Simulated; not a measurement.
# InSiSb3, r2SCAN: a self-consistent calculation at fixed positions

Program: an electronic-structure code (development build), plane waves with its own PAW datasets. The cell is a known structure type with other elements put in, then strained and with its atoms displaced. It was generated, and needn't be a real material.

## Input

Lengths are in Å, energies in eV and positions fractional. Keys for the starting density, mixing and convergence are left out.

```yaml
crystal:
  lattice:
    - [3.2158, 5.603801, 0.103428]
    - [-3.431621, 5.728405, -0.121089]
    - [0.226397, -0.010282, 6.631514]
  atoms:
    - { symbol: In, position: [0.311799, 0.312509, 0.506642] }
    - { symbol: Si, position: [0.035022, 0.986202, 0.342782] }
    - { symbol: Sb, position: [0.020116, 0.656999, 0.227463] }
    - { symbol: Sb, position: [0.31878, 0.00542, 0.236138] }
    - { symbol: Sb, position: [0.685623, 0.361325, 0.22818] }
kpoints:
  mp_grid: { grid: [3, 3, 3], shift: [0.0, 0.5, 0.0] }
magnetization:
  spin_polarized: false
scf:
  occupations: { method: fermi_dirac }
  lower_state_search: "off"
hamiltonian:
  pseudopotentials: { kind: paw }
  xc: r2scan
basis:
  ecutwfc: 500
```

## Result

- Free energy: -25741.9804 eV per cell, -5148.3961 eV per atom (its zero depends on the PAW datasets)
- Energy extrapolated to zero smearing: -25741.9239 eV per cell
- Valence electrons: 62
- k-points at the start of the run: 14
- Spin: not polarised

Electrons near each atom are the smooth valence density's integral over a sphere (radii in Å: In 1.40, Si 1.40, Sb 1.40). The spheres may overlap, only waves up to 11 Å⁻¹ are summed, and the values aren't ionic charges.

| Atom | Electrons |
|---|---|
| In 1 | 11.41 |
| Si 2 | 4.02 |
| Sb 3 | 13.10 |
| Sb 4 | 13.50 |
| Sb 5 | 12.95 |

Long-wave Fourier components of the smooth valence density, as its integral over the cell times exp(-iG·r), in electrons:

| h k l | d, Å | Re | Im |
|---|---|---|---|
| 0 0 1 | 6.620 | -8.17 | -41.3 |
| 0 1 0 | 5.820 | -3.89 | -9.38 |
| 1 1 0 | 5.663 | -4.13 | 3.63 |
| 1 0 0 | 5.632 | 0.82 | -12.0 |
| 0 1 -1 | 4.507 | 0.73 | 9.04 |
| 1 0 1 | 4.415 | 1.64 | 5.65 |
| 1 1 -1 | 4.306 | 9.82 | -3.76 |
| 1 1 1 | 4.301 | 2.18 | -9.25 |
| 0 1 1 | 4.246 | 2.56 | 8.96 |
| 1 0 -1 | 4.174 | 4.51 | 13.2 |
| 1 2 0 | 3.336 | -8.56 | -18.9 |
| 1 -1 0 | 3.316 | -4.78 | -25.1 |
| 0 0 2 | 3.310 | -20.2 | -6.23 |
| 2 1 0 | 3.229 | -1.33 | 28.2 |

This state isn't known to be the ground state.
